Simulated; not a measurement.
# VF3K, r2SCAN50: a self-consistent calculation at fixed positions

Program: an electronic-structure code (development build), plane waves with its own PAW datasets. The cell is strained, with displaced atoms. It was generated, and needn't be a real material.

## Input

Lengths are in Å, energies in eV and positions fractional. Keys for the starting density, mixing and convergence are left out.

```yaml
crystal:
  lattice:
    - [4.137617, 0.096203, 0.00465]
    - [0.096203, 3.961063, -0.010413]
    - [0.00465, -0.010413, 4.088844]
  atoms:
    - { symbol: V, position: [0.499914, 0.470393, 0.487158], spin: 2.0 }
    - { symbol: F, position: [0.490898, 0.547769, 0.985443] }
    - { symbol: F, position: [0.987444, 0.49166, 0.514611] }
    - { symbol: F, position: [0.499553, 0.976712, 0.541671] }
    - { symbol: K, position: [0.027666, 0.048052, 0.031297] }
kpoints:
  mp_grid: { grid: [3, 3, 3], shift: [0, 0, 0] }
magnetization:
  spin_polarized: true
scf:
  occupations: { method: fermi_dirac }
hamiltonian:
  pseudopotentials: { kind: paw }
  xc: r2scan50
basis:
  ecutwfc: 500
```

## Result

The hybrid ran on the mesh above. Its free energy and density were then corrected to a 4×5×5 mesh, by adding the change that an r2SCAN run showed between the two meshes.

- Free energy: -6891.4390 eV per cell, -1378.2878 eV per atom (its zero depends on the PAW datasets)
- Valence electrons: 43
- k-points at the start of the run: 14
- Spin: collinear
- Total spin moment of the cell: about 3.0 μB

Electrons near each atom are the smooth valence density's integral over a sphere (radii in Å: V 1.40, F 0.96, K 1.40). The spheres may overlap, only waves up to 11 Å⁻¹ are summed, and the values aren't ionic charges. The spin moments are the program's own, from other spheres that don't overlap.

| Atom | Electrons | Spin moment, μB |
|---|---|---|
| V 1 | 12.45 | 2.22 |
| F 2 | 6.82 | 0.03 |
| F 3 | 6.82 | 0.02 |
| F 4 | 6.85 | 0.04 |
| K 5 | 7.84 | 0.00 |

Long-wave Fourier components of the smooth valence density, as its integral over the cell times exp(-iG·r), in electrons:

| h k l | d, Å | Re | Im |
|---|---|---|---|
| 1 0 0 | 4.134 | -10.0 | -0.99 |
| 0 0 1 | 4.089 | -9.74 | 0.75 |
| 0 1 0 | 3.958 | -9.67 | -1.23 |
| 1 1 0 | 2.929 | 6.94 | -3.59 |
| 1 0 1 | 2.911 | 7.16 | -3.25 |
| 1 0 -1 | 2.904 | 7.49 | 0.13 |
| 0 1 -1 | 2.851 | 8.22 | 1.05 |
| 0 1 1 | 2.836 | 6.72 | 1.40 |
| 1 -1 0 | 2.793 | 6.89 | 1.62 |
| 1 1 -1 | 2.384 | 10.3 | -0.42 |
| 1 1 1 | 2.379 | 10.5 | -5.38 |
| 1 -1 1 | 2.312 | 10.1 | 0.35 |
| 1 -1 -1 | 2.301 | 10.6 | 5.33 |
| 2 0 0 | 2.067 | 21.5 | 0.12 |

This state isn't known to be the ground state. A hybrid can settle in a wrong state on a partly filled d or f shell, so these values are doubtful.
